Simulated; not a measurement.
# OsScBa2O6, PBE +U: a self-consistent calculation at fixed positions

Program: an electronic-structure code (development build), plane waves with its own PAW datasets. The cell is a known structure type with other elements put in, at an estimated volume. It was generated, and needn't be a real material.

## Input

Lengths are in Å, energies in eV and positions fractional. Keys for the starting density, mixing and convergence are left out.

```yaml
crystal:
  lattice:
    - [0.0, 4.06581477, 4.06581477]
    - [4.06581477, 0.0, 4.06581477]
    - [4.06581477, 4.06581477, 0.0]
  atoms:
    - { symbol: Os, position: [0.0, 0.0, 0.0], spin: 3.0 }
    - { symbol: Sc, position: [0.5, 0.5, 0.5] }
    - { symbol: Ba, position: [0.25, 0.25, 0.25] }
    - { symbol: Ba, position: [0.75, 0.75, 0.75] }
    - { symbol: O, position: [0.760710352, 0.239289648, 0.239289648] }
    - { symbol: O, position: [0.239289648, 0.760710352, 0.760710352] }
    - { symbol: O, position: [0.239289648, 0.760710352, 0.239289648] }
    - { symbol: O, position: [0.760710352, 0.239289648, 0.760710352] }
    - { symbol: O, position: [0.239289648, 0.239289648, 0.760710352] }
    - { symbol: O, position: [0.760710352, 0.760710352, 0.239289648] }
kpoints:
  mp_grid: { grid: [4, 4, 4], shift: [0.0, 0.0, 0.0] }
magnetization:
  spin_polarized: true
scf:
  occupations: { method: gaussian, width: 0.0103 }
hamiltonian:
  pseudopotentials: { kind: paw }
  xc: pbe
  hubbard:
    projectors: all-electron-ortho-atomic
    sites: [{ species: Os, l: d, u_eff: 3.1 }]
basis:
  ecutwfc: 420
```

## Result

- Free energy: -28831.2917 eV per cell, -2883.1292 eV per atom (its zero depends on the PAW datasets)
- Energy extrapolated to zero smearing: -28831.2917 eV per cell
- Valence electrons: 83
- k-points at the start of the run: 8
- Spin: collinear
- Total spin moment of the cell: about 3.0 μB

Electrons near each atom are the smooth valence density's integral over a sphere (radii in Å: Os 1.40, Sc 1.40, Ba 1.40, O 0.95). The spheres may overlap, only waves up to 11 Å⁻¹ are summed, and the values aren't ionic charges. The spin moments are the program's own, from other spheres that don't overlap.

| Atom | Electrons | Spin moment, μB |
|---|---|---|
| Os 1 | 15.65 | 1.31 |
| Sc 2 | 10.00 | 0.02 |
| Ba 3 | 7.42 | 0.01 |
| Ba 4 | 7.42 | 0.01 |
| O 5 | 5.74 | 0.11 |
| O 6 | 5.74 | 0.11 |
| O 7 | 5.74 | 0.11 |
| O 8 | 5.74 | 0.11 |
| O 9 | 5.74 | 0.11 |
| O 10 | 5.74 | 0.11 |

Eigenvalues of the Hubbard occupation matrices (spin up; spin down):

- Os 1 5d: 0.46 0.46 0.98 0.98 0.98; 0.35 0.35 0.35 0.42 0.42

Long-wave Fourier components of the smooth valence density, as its integral over the cell times exp(-iG·r), in electrons:

| h k l | d, Å | Re | Im |
|---|---|---|---|
| 0 0 1 | 4.695 | 5.98 | 0.00 |
| 0 1 0 | 4.695 | 5.98 | 0.00 |
| 1 0 0 | 4.695 | 5.98 | 0.00 |
| 1 1 1 | 4.695 | 5.98 | 0.00 |
| 0 1 1 | 4.066 | 18.8 | 0.00 |
| 1 0 1 | 4.066 | 18.8 | 0.00 |
| 1 1 0 | 4.066 | 18.8 | 0.00 |
| 0 1 -1 | 2.875 | 12.2 | 0.00 |
| 1 0 -1 | 2.875 | 12.2 | 0.00 |
| 1 1 2 | 2.875 | 12.2 | 0.00 |
| 1 -1 0 | 2.875 | 12.2 | 0.00 |
| 1 2 1 | 2.875 | 12.2 | 0.00 |
| 2 1 1 | 2.875 | 12.2 | 0.00 |
| 0 1 2 | 2.452 | 1.32 | 0.00 |

This state isn't known to be the ground state.
